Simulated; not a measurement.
# Ni2SmAl3, PBE: a self-consistent calculation at fixed positions

Program: an electronic-structure code (development build), plane waves with its own PAW datasets. The cell is a known structure type with other elements put in, at an estimated volume. It was generated, and needn't be a real material.

## Input

Lengths are in Å, energies in eV and positions fractional. Keys for the starting density, mixing and convergence are left out.

```yaml
crystal:
  lattice:
    - [2.653441, 4.595893, 0.0]
    - [-2.653441, 4.595893, 0.0]
    - [0.0, 0.0, 4.117302]
  atoms:
    - { symbol: Ni, position: [0.3333, 0.3334, 0.0] }
    - { symbol: Ni, position: [0.6666, 0.6667, 0.0] }
    - { symbol: Sm, position: [0.0, 0.0, 0.0] }
    - { symbol: Al, position: [0.5, 0.5, 0.5] }
    - { symbol: Al, position: [0.5, 0.0, 0.5] }
    - { symbol: Al, position: [0.0, 0.5, 0.5] }
kpoints:
  mp_grid: { grid: [4, 4, 5], shift: [0.0, 0.0, 0.0] }
magnetization:
  spin_polarized: false
scf:
  occupations: { method: gaussian, width: 0.2994 }
  lower_state_search: "off"
hamiltonian:
  pseudopotentials: { kind: paw }
  xc: pbe
basis:
  ecutwfc: 420
```

## Result

- Free energy: -21535.6730 eV per cell, -3589.2788 eV per atom (its zero depends on the PAW datasets)
- Energy extrapolated to zero smearing: -21535.1383 eV per cell
- Valence electrons: 61
- k-points at the start of the run: 21
- Spin: not polarised

Electrons near each atom are the smooth valence density's integral over a sphere (radii in Å: Ni 1.38, Sm 1.40, Al 1.40). The spheres may overlap, only waves up to 11 Å⁻¹ are summed, and the values aren't ionic charges.

| Atom | Electrons |
|---|---|
| Ni 1 | 17.70 |
| Ni 2 | 17.70 |
| Sm 3 | 13.68 |
| Al 4 | 2.34 |
| Al 5 | 2.34 |
| Al 6 | 2.34 |

Long-wave Fourier components of the smooth valence density, as its integral over the cell times exp(-iG·r), in electrons:

| h k l | d, Å | Re | Im |
|---|---|---|---|
| 1 0 0 | 4.596 | -5.52 | 0.00 |
| 0 1 0 | 4.596 | -5.52 | 0.00 |
| 1 1 0 | 4.596 | -5.51 | 0.00 |
| 0 0 1 | 4.117 | 38.1 | 0.00 |
| 1 0 1 | 3.067 | -4.39 | 0.00 |
| 1 0 -1 | 3.067 | -4.39 | 0.00 |
| 0 1 1 | 3.067 | -4.39 | 0.00 |
| 0 1 -1 | 3.067 | -4.39 | 0.00 |
| 1 1 1 | 3.067 | -4.38 | 0.00 |
| 1 1 -1 | 3.067 | -4.38 | 0.00 |
| 1 -1 0 | 2.653 | 32.8 | 0.02 |
| 2 1 0 | 2.653 | 32.8 | 0.01 |
| 1 2 0 | 2.653 | 32.8 | -0.01 |
| 2 0 0 | 2.298 | -5.31 | -0.01 |

This state isn't known to be the ground state.
